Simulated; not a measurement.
# Ga4Li4S8, r2SCAN: a self-consistent calculation at fixed positions

Program: an electronic-structure code (development build), plane waves with its own PAW datasets. The cell is strained, with displaced atoms. It was generated, and needn't be a real material.

## Input

Lengths are in Å, energies in eV and positions fractional. Keys for the starting density, mixing and convergence are left out.

```yaml
crystal:
  lattice:
    - [6.592268, -0.014265, -0.013198]
    - [-0.017221, 8.07361, -0.029412]
    - [-0.012599, -0.023257, 6.375457]
  atoms:
    - { symbol: Ga, position: [0.061521, 0.883461, 0.620746] }
    - { symbol: Ga, position: [0.926356, 0.137843, 0.118438] }
    - { symbol: Ga, position: [0.437333, 0.371166, 0.122444] }
    - { symbol: Ga, position: [0.577647, 0.637761, 0.617924] }
    - { symbol: Li, position: [0.420711, 0.890216, 0.112067] }
    - { symbol: Li, position: [0.593249, 0.128083, 0.615385] }
    - { symbol: Li, position: [0.088915, 0.387165, 0.619626] }
    - { symbol: Li, position: [0.913064, 0.62565, 0.101237] }
    - { symbol: S, position: [0.057516, 0.887288, 0.990419] }
    - { symbol: S, position: [0.926623, 0.116818, 0.492387] }
    - { symbol: S, position: [0.450117, 0.387227, 0.480618] }
    - { symbol: S, position: [0.576142, 0.618883, 0.991408] }
    - { symbol: S, position: [0.894451, 0.629069, 0.522505] }
    - { symbol: S, position: [0.082197, 0.365466, 0.985276] }
    - { symbol: S, position: [0.577444, 0.130707, 0.99957] }
    - { symbol: S, position: [0.401314, 0.867538, 0.495634] }
kpoints:
  mp_grid: { grid: [3, 3, 3], shift: [0.5, 0.0, 0.5] }
magnetization:
  spin_polarized: false
scf:
  occupations: { method: fermi_dirac }
  lower_state_search: "off"
hamiltonian:
  pseudopotentials: { kind: paw }
  xc: r2scan
basis:
  ecutwfc: 500
```

## Result

- Free energy: -23246.4307 eV per cell, -1452.9019 eV per atom (its zero depends on the PAW datasets)
- Energy extrapolated to zero smearing: -23246.4307 eV per cell
- Valence electrons: 112
- k-points at the start of the run: 14
- Spin: not polarised

Electrons near each atom are the smooth valence density's integral over a sphere (radii in Å: Ga 1.40, Li 1.40, S 1.32). The spheres may overlap, only waves up to 11 Å⁻¹ are summed, and the values aren't ionic charges.

| Atom | Electrons |
|---|---|
| Ga 1 | 12.10 |
| Ga 2 | 12.07 |
| Ga 3 | 12.09 |
| Ga 4 | 12.22 |
| Li 5 | 2.81 |
| Li 6 | 2.84 |
| Li 7 | 2.78 |
| Li 8 | 2.80 |
| S 9 | 5.37 |
| S 10 | 5.41 |
| S 11 | 5.40 |
| S 12 | 5.37 |
| S 13 | 5.43 |
| S 14 | 5.37 |
| S 15 | 5.39 |
| S 16 | 5.36 |

Long-wave Fourier components of the smooth valence density, as the integral over the cell of the density times exp(-iG·r), in electrons:

| h k l | d, Å | Re | Im |
|---|---|---|---|
| 0 1 0 | 8.073 | 0.70 | -0.76 |
| 1 0 0 | 6.592 | -0.14 | 3.27 |
| 0 0 1 | 6.375 | 0.19 | 0.93 |
| 1 -1 0 | 5.117 | 24.3 | -0.67 |
| 1 1 0 | 5.095 | 23.0 | -1.78 |
| 0 1 -1 | 5.021 | 18.2 | -20.3 |
| 0 1 1 | 4.986 | -19.1 | -19.4 |
| 1 0 -1 | 4.592 | 0.88 | -2.82 |
| 1 0 1 | 4.574 | -0.30 | 1.80 |
| 0 2 0 | 4.037 | -1.49 | 0.02 |
| 1 1 -1 | 3.995 | -7.28 | 9.21 |
| 1 -1 1 | 3.994 | 4.64 | 7.62 |
| 1 -1 -1 | 3.988 | -7.40 | 5.74 |
| 1 1 1 | 3.966 | 5.91 | 5.65 |

This state isn't known to be the ground state.
